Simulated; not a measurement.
# Cu2O2Ho2, a composed functional: a self-consistent calculation at fixed positions

Program: an electronic-structure code (development build), plane waves with its own PAW datasets. The cell is a known structure type with other elements put in, at an estimated volume. It was generated, and needn't be a real material.

## Input

Lengths are in Å, energies in eV and positions fractional. Keys for the starting density, mixing and convergence are left out.

```yaml
crystal:
  lattice:
    - [3.94237763, 0.0, 0.0]
    - [-1.97118882, 3.41420299, 0.0]
    - [0.0, 0.0, 7.25466995]
  atoms:
    - { symbol: Cu, position: [0.3333, 0.6667, 0.25] }
    - { symbol: Cu, position: [0.6666, 0.3333, 0.75] }
    - { symbol: O, position: [0.3333, 0.6667, 0.75] }
    - { symbol: O, position: [0.6666, 0.3333, 0.25] }
    - { symbol: Ho, position: [0.0, 0.0, 0.0] }
    - { symbol: Ho, position: [0.0, 0.0, 0.5] }
kpoints:
  mp_grid: { grid: [5, 5, 3], shift: [0.0, 0.0, 0.0] }
magnetization:
  spin_polarized: false
scf:
  occupations: { method: gaussian, width: 0.0105 }
  lower_state_search: "off"
hamiltonian:
  pseudopotentials: { kind: paw }
  xc: { exchange: { slater: 0.78, pbe: 0.22 }, correlation: pbe }
basis:
  ecutwfc: 420
```

## Result

- Free energy: -36364.4273 eV per cell, -6060.7379 eV per atom (its zero depends on the PAW datasets)
- Energy extrapolated to zero smearing: -36364.4209 eV per cell
- Valence electrons: 92
- k-points at the start of the run: 18
- Spin: not polarised

Electrons near each atom are the smooth valence density's integral over a sphere (radii in Å: Cu 1.40, O 0.95, Ho 1.40). The spheres may overlap, only waves up to 11 Å⁻¹ are summed, and the values aren't ionic charges.

| Atom | Electrons |
|---|---|
| Cu 1 | 18.49 |
| Cu 2 | 18.49 |
| O 3 | 5.39 |
| O 4 | 5.39 |
| Ho 5 | 18.90 |
| Ho 6 | 18.90 |

Long-wave Fourier components of the smooth valence density, as its integral over the cell times exp(-iG·r), in electrons:

| h k l | d, Å | Re | Im |
|---|---|---|---|
| 0 0 2 | 3.627 | -10.7 | 0.00 |
| 0 1 0 | 3.414 | 9.36 | 0.00 |
| 1 0 0 | 3.414 | 9.35 | -0.01 |
| 1 -1 0 | 3.414 | 9.35 | -0.01 |
| 0 1 1 | 3.089 | 17.8 | 0.00 |
| 0 1 -1 | 3.089 | -17.8 | 0.00 |
| 1 0 1 | 3.089 | -17.8 | -0.01 |
| 1 0 -1 | 3.089 | 17.8 | 0.01 |
| 1 -1 1 | 3.089 | 17.8 | 0.01 |
| 1 -1 -1 | 3.089 | -17.8 | -0.01 |
| 0 1 2 | 2.486 | 40.5 | 0.00 |
| 0 1 -2 | 2.486 | 40.5 | 0.00 |
| 1 0 2 | 2.486 | 40.5 | 0.01 |
| 1 0 -2 | 2.486 | 40.5 | 0.01 |

This state isn't known to be the ground state.
